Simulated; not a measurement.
# Cs4Cu2S8, r2SCAN: a self-consistent calculation at fixed positions

Program: an electronic-structure code (development build), plane waves with its own PAW datasets. The cell is a known structure type with other elements put in, at an estimated volume. It was generated, and needn't be a real material.

## Input

Lengths are in Å, energies in eV and positions fractional. Keys for the starting density, mixing and convergence are left out.

```yaml
crystal:
  lattice:
    - [0.0, 5.8424, 5.8424]
    - [5.8424, 0.0, 5.8424]
    - [5.8424, 5.8424, 0.0]
  atoms:
    - { symbol: Cs, position: [0.625, 0.625, 0.625] }
    - { symbol: Cs, position: [0.125, 0.625, 0.625] }
    - { symbol: Cs, position: [0.625, 0.625, 0.125] }
    - { symbol: Cs, position: [0.625, 0.125, 0.625] }
    - { symbol: Cu, position: [0.0, 0.0, 0.0] }
    - { symbol: Cu, position: [0.25, 0.25, 0.25] }
    - { symbol: S, position: [0.375, 0.375, 0.375] }
    - { symbol: S, position: [0.375, 0.875, 0.875] }
    - { symbol: S, position: [0.375, 0.375, 0.875] }
    - { symbol: S, position: [0.875, 0.375, 0.875] }
    - { symbol: S, position: [0.875, 0.375, 0.375] }
    - { symbol: S, position: [0.875, 0.875, 0.875] }
    - { symbol: S, position: [0.375, 0.875, 0.375] }
    - { symbol: S, position: [0.875, 0.875, 0.375] }
kpoints:
  mp_grid: { grid: [3, 3, 3], shift: [0.0, 0.0, 0.0] }
magnetization:
  spin_polarized: false
scf:
  occupations: { method: fermi_dirac }
  lower_state_search: "off"
hamiltonian:
  pseudopotentials: { kind: paw }
  xc: r2scan
basis:
  ecutwfc: 500
```

## Result

- Free energy: -43244.2960 eV per cell, -3088.8783 eV per atom (its zero depends on the PAW datasets)
- Energy extrapolated to zero smearing: -43243.8984 eV per cell
- Valence electrons: 122
- k-points at the start of the run: 4
- Spin: not polarised

Electrons near each atom are the smooth valence density's integral over a sphere (radii in Å: Cs 1.40, Cu 1.40, S 1.32). The spheres may overlap, only waves up to 11 Å⁻¹ are summed, and the values aren't ionic charges.

| Atom | Electrons |
|---|---|
| Cs 1 | 6.82 |
| Cs 2 | 6.82 |
| Cs 3 | 6.82 |
| Cs 4 | 6.82 |
| Cu 5 | 18.05 |
| Cu 6 | 18.05 |
| S 7 | 5.13 |
| S 8 | 5.13 |
| S 9 | 5.13 |
| S 10 | 5.13 |
| S 11 | 5.13 |
| S 12 | 5.13 |
| S 13 | 5.13 |
| S 14 | 5.13 |

Long-wave Fourier components of the smooth valence density, as its integral over the cell times exp(-iG·r), in electrons:

| h k l | d, Å | Re | Im |
|---|---|---|---|
| 0 0 1 | 6.746 | 7.94 | -7.94 |
| 0 1 0 | 6.746 | 7.94 | -7.94 |
| 1 0 0 | 6.746 | 7.94 | -7.94 |
| 1 1 1 | 6.746 | 7.94 | 7.94 |
| 0 1 -1 | 4.131 | 32.2 | 0.00 |
| 1 0 -1 | 4.131 | 32.2 | 0.00 |
| 1 1 2 | 4.131 | 32.2 | 0.00 |
| 1 2 1 | 4.131 | 32.2 | 0.00 |
| 1 -1 0 | 4.131 | 32.2 | 0.00 |
| 2 1 1 | 4.131 | 32.2 | 0.00 |
| 0 1 2 | 3.523 | 20.9 | 20.9 |
| 0 2 1 | 3.523 | 20.9 | 20.9 |
| 1 0 2 | 3.523 | 20.9 | 20.9 |
| 1 1 -1 | 3.523 | 20.9 | -20.9 |

This state isn't known to be the ground state.
